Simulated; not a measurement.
# Ga4Pr2Pt3, PBE: a self-consistent calculation at fixed positions

Program: an electronic-structure code (development build), plane waves with its own PAW datasets. The cell is a crystal's, with a point defect. It was generated, and needn't be a real material.

## Input

Lengths are in Å, energies in eV and positions fractional. Keys for the starting density, mixing and convergence are left out.

```yaml
crystal:
  lattice:
    - [-2.124737, 6.405899, 4.919115]
    - [4.293251, 0.012106, 0.003235]
    - [2.148949, 2.147777, -4.92485]
  atoms:
    - { symbol: Ga, position: [0.194145, 0.332593, 0.46295] }
    - { symbol: Ga, position: [0.704148, 0.362963, 0.962716] }
    - { symbol: Ga, position: [0.313245, 0.608278, 0.099966] }
    - { symbol: Ga, position: [0.869762, 0.75351, 0.565431] }
    - { symbol: Pr, position: [0.00413, 0.945354, 0.003816] }
    - { symbol: Pr, position: [0.496697, 0.958618, 0.493807] }
    - { symbol: Pt, position: [0.370623, 0.263263, 0.911404] }
    - { symbol: Pt, position: [0.881261, 0.355973, 0.278897] }
    - { symbol: Pt, position: [0.11522, 0.712788, 0.648434] }
kpoints:
  mp_grid: { grid: [3, 5, 4], shift: [0.5, 0.0, 0.5] }
magnetization:
  spin_polarized: false
scf:
  occupations: { method: fermi_dirac }
  lower_state_search: "off"
hamiltonian:
  pseudopotentials: { kind: paw }
  xc: pbe
basis:
  ecutwfc: 420
```

## Result

- Free energy: -66570.4958 eV per cell, -7396.7218 eV per atom (its zero depends on the PAW datasets)
- Energy extrapolated to zero smearing: -66570.0259 eV per cell
- Valence electrons: 132
- k-points at the start of the run: 30
- Spin: not polarised

Electrons near each atom are the smooth valence density's integral over a sphere (radii in Å: Ga 1.40, Pr 1.40, Pt 1.40). The spheres may overlap, only waves up to 11 Å⁻¹ are summed, and the values aren't ionic charges.

| Atom | Electrons |
|---|---|
| Ga 1 | 12.54 |
| Ga 2 | 13.06 |
| Ga 3 | 12.47 |
| Ga 4 | 13.10 |
| Pr 5 | 10.57 |
| Pr 6 | 10.36 |
| Pt 7 | 17.15 |
| Pt 8 | 17.62 |
| Pt 9 | 17.55 |

Long-wave Fourier components of the smooth valence density, as its integral over the cell times exp(-iG·r), in electrons:

| h k l | d, Å | Re | Im |
|---|---|---|---|
| 1 0 0 | 7.842 | 17.6 | -14.5 |
| 0 0 1 | 5.212 | 0.00 | 2.49 |
| 1 0 -1 | 4.925 | -25.4 | 2.69 |
| 0 1 0 | 3.938 | -17.5 | -6.14 |
| 1 -1 -1 | 3.933 | -14.1 | -21.1 |
| 1 0 1 | 3.925 | -8.26 | -2.75 |
| 2 0 0 | 3.921 | -7.18 | 18.7 |
| 0 1 1 | 3.774 | -19.8 | -10.3 |
| 1 -1 0 | 3.759 | -7.74 | -12.3 |
| 2 0 -1 | 3.577 | -22.9 | 9.52 |
| 1 1 0 | 3.320 | -0.55 | 16.6 |
| 2 -1 -1 | 3.304 | 5.44 | 4.92 |
| 1 1 1 | 3.038 | 8.91 | -4.90 |
| 2 -1 0 | 3.021 | 15.3 | -15.8 |

This state isn't known to be the ground state.
